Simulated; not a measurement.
# Ga8Sc4, a composed functional: a self-consistent calculation at fixed positions

Program: an electronic-structure code (development build), plane waves with its own PAW datasets. The cell is strained, with displaced atoms. It was generated, and needn't be a real material.

## Input

Lengths are in Å, energies in eV and positions fractional. Keys for the starting density, mixing and convergence are left out.

```yaml
crystal:
  lattice:
    - [-0.011393, 4.104075, 4.396677]
    - [6.694231, -2.055713, -0.014323]
    - [0.012175, 4.121318, -4.413335]
  atoms:
    - { symbol: Ga, position: [0.37053, 0.414945, 0.807851] }
    - { symbol: Ga, position: [0.900436, 0.395694, 0.380453] }
    - { symbol: Ga, position: [0.174819, 0.617094, 0.585578] }
    - { symbol: Ga, position: [0.648937, 0.599647, 0.142648] }
    - { symbol: Sc, position: [0.170097, 0.730755, 0.158517] }
    - { symbol: Sc, position: [0.631441, 0.714062, 0.712505] }
    - { symbol: Sc, position: [0.332016, 0.274847, 0.306126] }
    - { symbol: Sc, position: [0.783702, 0.223109, 0.808483] }
    - { symbol: Ga, position: [0.981055, 0.990417, 0.532251] }
    - { symbol: Ga, position: [0.483576, 0.016919, 0.998036] }
    - { symbol: Ga, position: [0.989368, 0.015764, 0.019021] }
    - { symbol: Ga, position: [0.46426, 0.980515, 0.443298] }
kpoints:
  mp_grid: { grid: [3, 3, 3], shift: [0.0, 0.0, 0.0] }
magnetization:
  spin_polarized: false
scf:
  occupations: { method: fermi_dirac }
  lower_state_search: "off"
hamiltonian:
  pseudopotentials: { kind: paw }
  xc: { exchange: r2scan, correlation: pbe }
basis:
  ecutwfc: 500
```

## Result

- Free energy: -38881.6571 eV per cell, -3240.1381 eV per atom (its zero depends on the PAW datasets)
- Energy extrapolated to zero smearing: -38881.5633 eV per cell
- Valence electrons: 148
- k-points at the start of the run: 14
- Spin: not polarised

Electrons near each atom are the smooth valence density's integral over a sphere (radii in Å: Ga 1.40, Sc 1.40). The spheres may overlap, only waves up to 11 Å⁻¹ are summed, and the values aren't ionic charges.

| Atom | Electrons |
|---|---|
| Ga 1 | 12.11 |
| Ga 2 | 12.15 |
| Ga 3 | 12.34 |
| Ga 4 | 11.98 |
| Sc 5 | 9.53 |
| Sc 6 | 9.49 |
| Sc 7 | 9.51 |
| Sc 8 | 9.58 |
| Ga 9 | 11.90 |
| Ga 10 | 12.09 |
| Ga 11 | 12.10 |
| Ga 12 | 12.12 |

Long-wave Fourier components of the smooth valence density, as its integral over the cell times exp(-iG·r), in electrons:

| h k l | d, Å | Re | Im |
|---|---|---|---|
| 0 1 0 | 6.694 | 6.11 | 1.30 |
| 0 0 1 | 5.882 | -3.17 | -1.97 |
| 1 0 0 | 5.851 | -4.42 | -4.57 |
| 1 -1 0 | 4.988 | -0.60 | 4.29 |
| 0 1 -1 | 4.984 | 5.17 | 0.28 |
| 1 0 -1 | 4.405 | -8.72 | 11.3 |
| 0 1 1 | 4.010 | 6.98 | -2.32 |
| 1 1 0 | 3.988 | 6.21 | 0.45 |
| 1 0 1 | 3.932 | -15.1 | 2.56 |
| 1 -1 1 | 3.931 | -3.68 | 2.21 |
| 1 -1 -1 | 3.689 | 32.4 | -11.7 |
| 1 1 -1 | 3.671 | 24.8 | -13.4 |
| 0 2 0 | 3.347 | 23.1 | -6.35 |
| 1 -2 0 | 3.231 | -3.86 | -2.44 |

This state isn't known to be the ground state.
